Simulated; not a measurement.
# TiCs2Br6, PBE: a self-consistent calculation at fixed positions

Program: an electronic-structure code (development build), plane waves with its own PAW datasets. The cell is a known structure type with other elements put in, at an estimated volume. It was generated, and needn't be a real material.

## Input

Lengths are in Å, energies in eV and positions fractional. Keys for the starting density, mixing and convergence are left out.

```yaml
crystal:
  lattice:
    - [0.0, 5.216374, 5.216374]
    - [5.216374, 0.0, 5.216374]
    - [5.216374, 5.216374, 0.0]
  atoms:
    - { symbol: Ti, position: [0.0, 0.0, 0.0] }
    - { symbol: Cs, position: [0.25, 0.25, 0.25] }
    - { symbol: Cs, position: [0.75, 0.75, 0.75] }
    - { symbol: Br, position: [0.765, 0.235, 0.235] }
    - { symbol: Br, position: [0.235, 0.765, 0.235] }
    - { symbol: Br, position: [0.235, 0.765, 0.765] }
    - { symbol: Br, position: [0.765, 0.235, 0.765] }
    - { symbol: Br, position: [0.235, 0.235, 0.765] }
    - { symbol: Br, position: [0.765, 0.765, 0.235] }
kpoints:
  mp_grid: { grid: [3, 3, 3], shift: [0.0, 0.0, 0.0] }
magnetization:
  spin_polarized: false
scf:
  occupations: { method: fermi_dirac, width: 0.0808 }
  lower_state_search: "off"
hamiltonian:
  pseudopotentials: { kind: paw }
  xc: pbe
basis:
  ecutwfc: 420
```

## Result

- Free energy: -30553.6721 eV per cell, -3394.8525 eV per atom (its zero depends on the PAW datasets)
- Energy extrapolated to zero smearing: -30553.6721 eV per cell
- Valence electrons: 72
- k-points at the start of the run: 4
- Spin: not polarised

Electrons near each atom are the smooth valence density's integral over a sphere (radii in Å: Ti 1.40, Cs 1.40, Br 1.40). The spheres may overlap, only waves up to 11 Å⁻¹ are summed, and the values aren't ionic charges.

| Atom | Electrons |
|---|---|
| Ti 1 | 11.08 |
| Cs 2 | 6.70 |
| Cs 3 | 6.70 |
| Br 4 | 6.14 |
| Br 5 | 6.14 |
| Br 6 | 6.14 |
| Br 7 | 6.14 |
| Br 8 | 6.14 |
| Br 9 | 6.14 |

Long-wave Fourier components of the smooth valence density, as its integral over the cell times exp(-iG·r), in electrons:

| h k l | d, Å | Re | Im |
|---|---|---|---|
| 0 1 0 | 6.023 | 13.4 | 0.00 |
| 1 0 0 | 6.023 | 13.4 | 0.00 |
| 1 1 1 | 6.023 | 13.4 | 0.00 |
| 0 0 1 | 6.023 | 13.4 | 0.00 |
| 0 1 1 | 5.216 | 8.47 | 0.00 |
| 1 0 1 | 5.216 | 8.47 | 0.00 |
| 1 1 0 | 5.216 | 8.47 | 0.00 |
| 1 2 1 | 3.688 | 9.07 | 0.00 |
| 1 -1 0 | 3.688 | 9.07 | 0.00 |
| 2 1 1 | 3.688 | 9.07 | 0.00 |
| 0 1 -1 | 3.688 | 9.07 | 0.00 |
| 1 0 -1 | 3.688 | 9.07 | 0.00 |
| 1 1 2 | 3.688 | 9.07 | 0.00 |
| 0 2 1 | 3.146 | 6.83 | 0.00 |

This state isn't known to be the ground state.
